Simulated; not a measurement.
# Y2Nb2O8, a composed functional: a self-consistent calculation at fixed positions

Program: an electronic-structure code (development build), plane waves with its own PAW datasets. The cell is disordered. It was generated, and needn't be a real material.

## Input

Lengths are in Å, energies in eV and positions fractional. Keys for the starting density, mixing and convergence are left out.

```yaml
crystal:
  lattice:
    - [5.545691, 1.354934, 0.275274]
    - [-0.179091, 5.030154, 0.36359]
    - [-0.174622, -1.427894, 5.314549]
  atoms:
    - { symbol: "Y", position: [0.66011, 0.962807, 0.465477] }
    - { symbol: "Y", position: [0.845774, 0.147517, 0.005382] }
    - { symbol: Nb, position: [0.296313, 0.340588, 0.03425] }
    - { symbol: Nb, position: [0.494192, 0.761386, 0.907306] }
    - { symbol: O, position: [0.929195, 0.371437, 0.472976] }
    - { symbol: O, position: [0.190881, 0.385485, 0.630129] }
    - { symbol: O, position: [0.103213, 0.040038, 0.634529] }
    - { symbol: O, position: [0.89532, 0.661039, 0.74524] }
    - { symbol: O, position: [0.110967, 0.696931, 0.540448] }
    - { symbol: O, position: [0.578418, 0.534133, 0.248084] }
    - { symbol: O, position: [0.240017, 0.143448, 0.367802] }
    - { symbol: O, position: [0.635949, 0.490209, 0.541199] }
kpoints:
  mp_grid: { grid: [3, 4, 4], shift: [0.0, 0.0, 0.0] }
magnetization:
  spin_polarized: false
scf:
  occupations: { method: fermi_dirac, width: 0.0321 }
  lower_state_search: "off"
hamiltonian:
  pseudopotentials: { kind: paw }
  xc:
    exchange: { pbe: { weight: 1.0, kappa: 1.226, mu: 0.2349 } }
    correlation: { pbe: { weight: 1.0, beta: 0.075 } }
basis:
  ecutwfc: 420
```

## Result

- Free energy: -21384.4643 eV per cell, -1782.0387 eV per atom (its zero depends on the PAW datasets)
- Energy extrapolated to zero smearing: -21384.4512 eV per cell
- Valence electrons: 96
- k-points at the start of the run: 26
- Spin: not polarised

Electrons near each atom are the smooth valence density's integral over a sphere (radii in Å: Y 1.40, Nb 1.40, O 0.95). The spheres may overlap, only waves up to 11 Å⁻¹ are summed, and the values aren't ionic charges.

| Atom | Electrons |
|---|---|
| Y 1 | 8.86 |
| Y 2 | 8.99 |
| Nb 3 | 11.25 |
| Nb 4 | 11.22 |
| O 5 | 5.49 |
| O 6 | 5.52 |
| O 7 | 5.49 |
| O 8 | 5.53 |
| O 9 | 5.46 |
| O 10 | 5.62 |
| O 11 | 5.53 |
| O 12 | 5.56 |

Long-wave Fourier components of the smooth valence density, as the integral over the cell of the density times exp(-iG·r), in electrons:

| h k l | d, Å | Re | Im |
|---|---|---|---|
| 1 0 0 | 5.593 | -1.64 | -1.17 |
| 0 0 1 | 5.408 | -7.83 | 7.25 |
| 0 1 0 | 4.856 | -6.27 | -5.43 |
| 1 1 0 | 4.096 | -6.33 | -7.07 |
| 0 1 -1 | 3.994 | 11.4 | -1.64 |
| 1 0 -1 | 3.902 | -12.7 | -10.6 |
| 1 0 1 | 3.873 | -10.3 | 5.85 |
| 1 1 -1 | 3.549 | 5.64 | 4.98 |
| 1 -1 0 | 3.349 | 11.8 | 10.1 |
| 0 1 1 | 3.324 | -8.43 | -1.89 |
| 1 1 1 | 3.040 | 3.44 | -0.88 |
| 1 -1 1 | 3.016 | 3.98 | 8.60 |
| 2 0 0 | 2.797 | -2.55 | -7.52 |
| 1 -1 -1 | 2.704 | 4.71 | 13.3 |

This state isn't known to be the ground state.
